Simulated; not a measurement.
# Cr2O2Br2, a composed functional: a self-consistent calculation at fixed positions

Program: an electronic-structure code (development build), plane waves with its own PAW datasets. The cell is strained, with displaced atoms. It was generated, and needn't be a real material.

## Input

Lengths are in Å, energies in eV and positions fractional. Keys for the starting density, mixing and convergence are left out.

```yaml
crystal:
  lattice:
    - [3.983955, 0.05451, -0.164194]
    - [0.045606, 3.342694, 0.003685]
    - [-0.355335, 0.009532, 8.498591]
  atoms:
    - { symbol: Cr, position: [0.239776, 0.265753, 0.104843] }
    - { symbol: Cr, position: [0.757343, 0.768005, 0.905568] }
    - { symbol: O, position: [0.246139, 0.750231, 0.967831] }
    - { symbol: O, position: [0.745207, 0.242164, 0.037631] }
    - { symbol: Br, position: [0.246854, 0.765405, 0.324351] }
    - { symbol: Br, position: [0.760273, 0.244807, 0.67853] }
kpoints:
  mp_grid: { grid: [5, 5, 2], shift: [0.5, 0.0, 0.0] }
magnetization:
  spin_polarized: false
scf:
  occupations: { method: cold, width: 0.146 }
  lower_state_search: "off"
hamiltonian:
  pseudopotentials: { kind: paw }
  xc: { exchange: { b88: 0.57, rpbe: 0.43 }, correlation: pbesol }
basis:
  ecutwfc: 420
```

## Result

- Free energy: -13513.9412 eV per cell, -2252.3235 eV per atom (its zero depends on the PAW datasets)
- Energy extrapolated to zero smearing: -13513.9327 eV per cell
- Valence electrons: 54
- k-points at the start of the run: 26
- Spin: not polarised

Electrons near each atom are the smooth valence density's integral over a sphere (radii in Å: Cr 1.40, O 0.95, Br 1.40). The spheres may overlap, only waves up to 11 Å⁻¹ are summed, and the values aren't ionic charges.

| Atom | Electrons |
|---|---|
| Cr 1 | 13.56 |
| Cr 2 | 13.60 |
| O 3 | 5.68 |
| O 4 | 5.68 |
| Br 5 | 6.11 |
| Br 6 | 6.09 |

Long-wave Fourier components of the smooth valence density, as its integral over the cell times exp(-iG·r), in electrons:

| h k l | d, Å | Re | Im |
|---|---|---|---|
| 0 0 1 | 8.477 | 27.0 | -0.83 |
| 0 0 2 | 4.238 | 10.7 | -0.69 |
| 1 0 0 | 3.973 | 1.55 | -0.01 |
| 1 0 -1 | 3.717 | 17.9 | 0.35 |
| 1 0 1 | 3.488 | -15.4 | 0.47 |
| 0 1 0 | 3.342 | 0.83 | -0.02 |
| 0 1 1 | 3.113 | -7.36 | 1.30 |
| 0 1 -1 | 3.105 | 7.75 | -0.60 |
| 1 0 -2 | 3.026 | 9.52 | 1.13 |
| 0 0 3 | 2.826 | 6.36 | 0.05 |
| 1 0 2 | 2.785 | -9.28 | 0.77 |
| 0 1 2 | 2.629 | -22.6 | 2.96 |
| 0 1 -2 | 2.619 | 22.9 | -0.48 |
| 1 1 0 | 2.593 | -4.59 | 1.85 |

This state isn't known to be the ground state.
